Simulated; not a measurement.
# Ga4Ge3Li4, r2SCAN: a self-consistent calculation at fixed positions

Program: an electronic-structure code (development build), plane waves with its own PAW datasets. The cell is a crystal's, with a point defect. It was generated, and needn't be a real material.

## Input

Lengths are in Å, energies in eV and positions fractional. Keys for the starting density, mixing and convergence are left out.

```yaml
crystal:
  lattice:
    - [6.227452, 3.8029, -0.059072]
    - [-2.009195, 3.687506, 0.022714]
    - [4.051886, 0.061951, 6.650856]
  atoms:
    - { symbol: Ga, position: [0.119778, 0.489021, 0.080766] }
    - { symbol: Ga, position: [0.645066, 0.060459, 0.053118] }
    - { symbol: Ga, position: [0.078765, 0.282098, 0.556566] }
    - { symbol: Ga, position: [0.532576, 0.796536, 0.56348] }
    - { symbol: Ge, position: [0.458538, 0.214295, 0.445108] }
    - { symbol: Ge, position: [0.365514, 0.966799, 0.939669] }
    - { symbol: Ge, position: [0.856606, 0.51101, 0.970881] }
    - { symbol: Li, position: [0.36502, 0.635093, 0.239471] }
    - { symbol: Li, position: [0.888151, 0.109078, 0.241035] }
    - { symbol: Li, position: [0.11349, 0.895679, 0.747319] }
    - { symbol: Li, position: [0.604275, 0.338611, 0.741368] }
kpoints:
  mp_grid: { grid: [3, 5, 3], shift: [0.5, 0.0, 0.0] }
magnetization:
  spin_polarized: false
scf:
  occupations: { method: cold, width: 0.0554 }
  lower_state_search: "off"
hamiltonian:
  pseudopotentials: { kind: paw }
  xc: r2scan
basis:
  ecutwfc: 500
```

## Result

- Free energy: -28891.5471 eV per cell, -2626.5043 eV per atom (its zero depends on the PAW datasets)
- Energy extrapolated to zero smearing: -28891.5472 eV per cell
- Valence electrons: 106
- k-points at the start of the run: 23
- Spin: not polarised

Electrons near each atom are the smooth valence density's integral over a sphere (radii in Å: Ga 1.40, Ge 1.40, Li 1.40). The spheres may overlap, only waves up to 11 Å⁻¹ are summed, and the values aren't ionic charges.

| Atom | Electrons |
|---|---|
| Ga 1 | 12.07 |
| Ga 2 | 12.16 |
| Ga 3 | 11.86 |
| Ga 4 | 12.18 |
| Ge 5 | 13.18 |
| Ge 6 | 13.06 |
| Ge 7 | 13.08 |
| Li 8 | 2.59 |
| Li 9 | 2.61 |
| Li 10 | 2.70 |
| Li 11 | 2.66 |

Long-wave Fourier components of the smooth valence density, as its integral over the cell times exp(-iG·r), in electrons:

| h k l | d, Å | Re | Im |
|---|---|---|---|
| 0 0 1 | 6.691 | 12.0 | 1.82 |
| 1 0 0 | 6.445 | -12.4 | -5.17 |
| 1 0 1 | 6.355 | 13.7 | 8.13 |
| 0 1 0 | 4.015 | 3.28 | -12.8 |
| 0 1 -1 | 3.989 | 1.99 | 5.49 |
| 1 0 -1 | 3.833 | 10.8 | 8.06 |
| 1 0 2 | 3.776 | -6.56 | -9.57 |
| 1 1 0 | 3.715 | -31.6 | -7.67 |
| 2 0 1 | 3.644 | -27.5 | 11.8 |
| 1 -1 1 | 3.560 | -23.9 | -8.46 |
| 0 0 2 | 3.345 | 44.0 | -10.7 |
| 1 1 1 | 3.250 | 13.0 | 3.17 |
| 1 1 -1 | 3.246 | -24.7 | 5.28 |
| 2 0 0 | 3.223 | 18.3 | -5.25 |

This state isn't known to be the ground state.
